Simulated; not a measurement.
# Na6O5Pb, a composed functional: a self-consistent calculation at fixed positions

Program: an electronic-structure code (development build), plane waves with its own PAW datasets. The cell is strained, with displaced atoms. It was generated, and needn't be a real material.

## Input

Lengths are in Å, energies in eV and positions fractional. Keys for the starting density, mixing and convergence are left out.

```yaml
crystal:
  lattice:
    - [0.064184, 0.097984, 5.484617]
    - [3.894005, -3.884479, 2.718819]
    - [3.811173, 3.865831, -2.629609]
  atoms:
    - { symbol: Na, position: [0.283231, 0.011694, 0.578053] }
    - { symbol: Na, position: [0.324013, 0.383669, 0.001569] }
    - { symbol: Na, position: [0.674263, 0.006967, 0.395514] }
    - { symbol: Na, position: [0.721531, 0.598928, 0.029929] }
    - { symbol: O, position: [0.998368, 0.264099, 0.261646] }
    - { symbol: O, position: [0.269761, 0.71889, 0.250741] }
    - { symbol: O, position: [0.988436, 0.755947, 0.740428] }
    - { symbol: O, position: [0.727544, 0.267577, 0.724854] }
    - { symbol: O, position: [0.420454, 0.997907, 0.97934] }
    - { symbol: Na, position: [0.748212, 0.525713, 0.531394] }
    - { symbol: Na, position: [0.254448, 0.504995, 0.502113] }
    - { symbol: Pb, position: [0.081573, 0.973736, 0.018374] }
kpoints:
  mp_grid: { grid: [4, 3, 4], shift: [0.5, 0.0, 0.0] }
magnetization:
  spin_polarized: false
scf:
  occupations: { method: gaussian, width: 0.031 }
  lower_state_search: "off"
hamiltonian:
  pseudopotentials: { kind: paw }
  xc: { exchange: rpw86, correlation: pbe }
basis:
  ecutwfc: 420
```

## Result

- Free energy: -23829.6297 eV per cell, -1985.8025 eV per atom (its zero depends on the PAW datasets)
- Energy extrapolated to zero smearing: -23829.6297 eV per cell
- Valence electrons: 98
- k-points at the start of the run: 24
- Spin: not polarised

Electrons near each atom are the smooth valence density's integral over a sphere (radii in Å: Na 1.40, O 0.95, Pb 1.40). The spheres may overlap, only waves up to 11 Å⁻¹ are summed, and the values aren't ionic charges.

| Atom | Electrons |
|---|---|
| Na 1 | 8.49 |
| Na 2 | 8.45 |
| Na 3 | 8.44 |
| Na 4 | 8.44 |
| O 5 | 5.64 |
| O 6 | 5.74 |
| O 7 | 5.70 |
| O 8 | 5.58 |
| O 9 | 5.70 |
| Na 10 | 8.57 |
| Na 11 | 8.55 |
| Pb 12 | 12.65 |

Long-wave Fourier components of the smooth valence density, as the integral over the cell of the density times exp(-iG·r), in electrons:

| h k l | d, Å | Re | Im |
|---|---|---|---|
| 0 1 0 | 5.511 | 2.32 | 1.63 |
| 0 0 1 | 5.482 | 1.70 | -1.49 |
| 1 0 0 | 4.569 | 3.40 | -7.10 |
| 1 1 0 | 4.516 | 3.86 | -5.43 |
| 1 1 -1 | 4.420 | 6.50 | -4.53 |
| 1 0 -1 | 4.417 | 6.82 | -6.31 |
| 0 1 -1 | 3.922 | 4.73 | 1.73 |
| 0 1 1 | 3.852 | 5.80 | 0.46 |
| 1 0 1 | 3.000 | -1.36 | -4.72 |
| 1 -1 0 | 2.980 | 0.73 | -9.36 |
| 1 1 1 | 2.969 | -0.17 | -3.51 |
| 1 2 0 | 2.936 | 0.49 | -3.75 |
| 1 2 -1 | 2.924 | 1.81 | -1.47 |
| 1 -1 -1 | 2.921 | -2.86 | -8.16 |

This state isn't known to be the ground state.
